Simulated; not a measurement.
# O10RbNb3Sr2, a composed functional: a self-consistent calculation at fixed positions

Program: an electronic-structure code (development build), plane waves with its own PAW datasets. The cell is a slab in vacuum. It was generated, and needn't be a real material.

## Input

Lengths are in Å, energies in eV and positions fractional. Keys for the starting density, mixing and convergence are left out.

```yaml
crystal:
  lattice:
    - [15.397243, 0.0, 0.0]
    - [0.022478, 3.89325, 0.0]
    - [0.0, 0.0, 13.396347]
  atoms:
    - { symbol: O, position: [0.270071, 0.976997, 0.213428] }
    - { symbol: O, position: [0.256736, 0.510221, 0.072235] }
    - { symbol: O, position: [0.732265, 0.007081, 0.225451] }
    - { symbol: O, position: [0.733538, 0.5245, 0.070179] }
    - { symbol: O, position: [0.398412, 0.011515, 0.071429] }
    - { symbol: O, position: [0.597643, 0.99479, 0.069366] }
    - { symbol: Rb, position: [0.500597, 0.480414, 0.218599] }
    - { symbol: O, position: [0.994415, 0.006387, 0.215228] }
    - { symbol: O, position: [0.005174, 0.506588, 0.066024] }
    - { symbol: Nb, position: [0.997644, 0.003404, 0.069851] }
    - { symbol: Nb, position: [0.283536, 0.003436, 0.072403] }
    - { symbol: Nb, position: [0.710111, 0.009882, 0.074886] }
    - { symbol: Sr, position: [0.14697, 0.511217, 0.219661] }
    - { symbol: Sr, position: [0.851604, 0.500186, 0.21776] }
    - { symbol: O, position: [0.124591, 0.994074, 0.07474] }
    - { symbol: O, position: [0.870685, 0.995229, 0.07215] }
kpoints:
  mp_grid: { grid: [2, 5, 1], shift: [0.0, 0.0, 0.0] }
magnetization:
  spin_polarized: false
scf:
  occupations: { method: fermi_dirac, width: 0.0237 }
  lower_state_search: "off"
hamiltonian:
  pseudopotentials: { kind: paw }
  xc: { exchange: slater, correlation: pbe }
basis:
  ecutwfc: 420
```

## Result

- Free energy: -28604.0996 eV per cell, -1787.7562 eV per atom (its zero depends on the PAW datasets)
- Energy extrapolated to zero smearing: -28604.0996 eV per cell
- Valence electrons: 128
- k-points at the start of the run: 6
- Spin: not polarised

Electrons near each atom are the smooth valence density's integral over a sphere (radii in Å: O 0.95, Rb 1.40, Nb 1.40, Sr 1.40). The spheres may overlap, only waves up to 11 Å⁻¹ are summed, and the values aren't ionic charges.

| Atom | Electrons |
|---|---|
| O 1 | 5.58 |
| O 2 | 5.68 |
| O 3 | 5.50 |
| O 4 | 5.69 |
| O 5 | 5.64 |
| O 6 | 5.68 |
| Rb 7 | 7.40 |
| O 8 | 5.55 |
| O 9 | 5.71 |
| Nb 10 | 12.12 |
| Nb 11 | 12.23 |
| Nb 12 | 12.17 |
| Sr 13 | 7.97 |
| Sr 14 | 7.98 |
| O 15 | 5.59 |
| O 16 | 5.59 |

Long-wave Fourier components of the smooth valence density, as its integral over the cell times exp(-iG·r), in electrons:

| h k l | d, Å | Re | Im |
|---|---|---|---|
| 1 0 0 | 15.397 | 17.9 | 0.18 |
| 0 0 1 | 13.396 | 80.5 | -78.8 |
| 1 0 1 | 10.107 | 11.2 | -11.8 |
| 1 0 -1 | 10.107 | 10.5 | 10.9 |
| 2 0 0 | 7.699 | -14.0 | -0.96 |
| 0 0 2 | 6.698 | 7.70 | -73.8 |
| 2 0 1 | 6.675 | -9.99 | 7.23 |
| 2 0 -1 | 6.675 | -9.47 | -9.13 |
| 1 0 2 | 6.142 | -0.76 | -10.6 |
| 1 0 -2 | 6.142 | 0.74 | 9.37 |
| 3 0 0 | 5.132 | 14.9 | 0.97 |
| 2 0 2 | 5.053 | -3.00 | 8.22 |
| 2 0 -2 | 5.053 | -1.77 | -10.2 |
| 3 0 1 | 4.793 | 20.3 | -0.09 |

This state isn't known to be the ground state.
